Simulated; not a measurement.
# Al2Ag2Te4, PBE: a self-consistent calculation at fixed positions

Program: an electronic-structure code (development build), plane waves with its own PAW datasets. The cell is strained, with displaced atoms. It was generated, and needn't be a real material.

## Input

Lengths are in Å, energies in eV and positions fractional. Keys for the starting density, mixing and convergence are left out.

```yaml
crystal:
  lattice:
    - [0.047154, 6.05205, -0.00398]
    - [6.096596, 0.047154, 0.133263]
    - [2.946677, 3.053341, -5.655097]
  atoms:
    - { symbol: Al, position: [0.50583, 0.504621, 0.997075] }
    - { symbol: Al, position: [0.252695, 0.755095, 0.496255] }
    - { symbol: Ag, position: [0.016585, 0.997159, 0.988273] }
    - { symbol: Ag, position: [0.761322, 0.246517, 0.492933] }
    - { symbol: Te, position: [0.358129, 0.395238, 0.743293] }
    - { symbol: Te, position: [0.603144, 0.113283, 0.260817] }
    - { symbol: Te, position: [0.884884, 0.871557, 0.7435] }
    - { symbol: Te, position: [0.144126, 0.642704, 0.237472] }
kpoints:
  mp_grid: { grid: [4, 4, 3], shift: [0.0, 0.5, 0.5] }
magnetization:
  spin_polarized: false
scf:
  occupations: { method: fermi_dirac, width: 0.0372 }
  lower_state_search: "off"
hamiltonian:
  pseudopotentials: { kind: paw }
  xc: pbe
basis:
  ecutwfc: 420
```

## Result

- Free energy: -44177.2989 eV per cell, -5522.1624 eV per atom (its zero depends on the PAW datasets)
- Energy extrapolated to zero smearing: -44177.2989 eV per cell
- Valence electrons: 108
- k-points at the start of the run: 24
- Spin: not polarised

Electrons near each atom are the smooth valence density's integral over a sphere (radii in Å: Al 1.40, Ag 1.40, Te 1.40). The spheres may overlap, only waves up to 11 Å⁻¹ are summed, and the values aren't ionic charges.

| Atom | Electrons |
|---|---|
| Al 1 | 2.19 |
| Al 2 | 2.47 |
| Ag 3 | 18.34 |
| Ag 4 | 18.23 |
| Te 5 | 14.34 |
| Te 6 | 14.35 |
| Te 7 | 14.39 |
| Te 8 | 14.38 |

Long-wave Fourier components of the smooth valence density, as the integral over the cell of the density times exp(-iG·r), in electrons:

| h k l | d, Å | Re | Im |
|---|---|---|---|
| 0 0 1 | 5.716 | -1.03 | 0.53 |
| 0 1 0 | 5.476 | 15.7 | -11.3 |
| 1 0 1 | 5.352 | 14.8 | -12.5 |
| 1 0 0 | 5.344 | 15.1 | 9.10 |
| 0 1 1 | 5.281 | 12.5 | 14.5 |
| 1 1 1 | 4.327 | -0.31 | -0.51 |
| 1 -1 0 | 4.260 | -0.43 | 0.65 |
| 1 1 0 | 3.500 | 30.3 | 40.0 |
| 1 -1 1 | 3.469 | 26.2 | 40.5 |
| 1 1 2 | 3.401 | 30.0 | -40.2 |
| 1 -1 -1 | 3.365 | 29.4 | -45.4 |
| 0 1 -1 | 3.296 | 11.9 | 15.5 |
| 1 0 2 | 3.227 | 10.9 | 14.1 |
| 1 0 -1 | 3.222 | 12.6 | -18.9 |

This state isn't known to be the ground state.
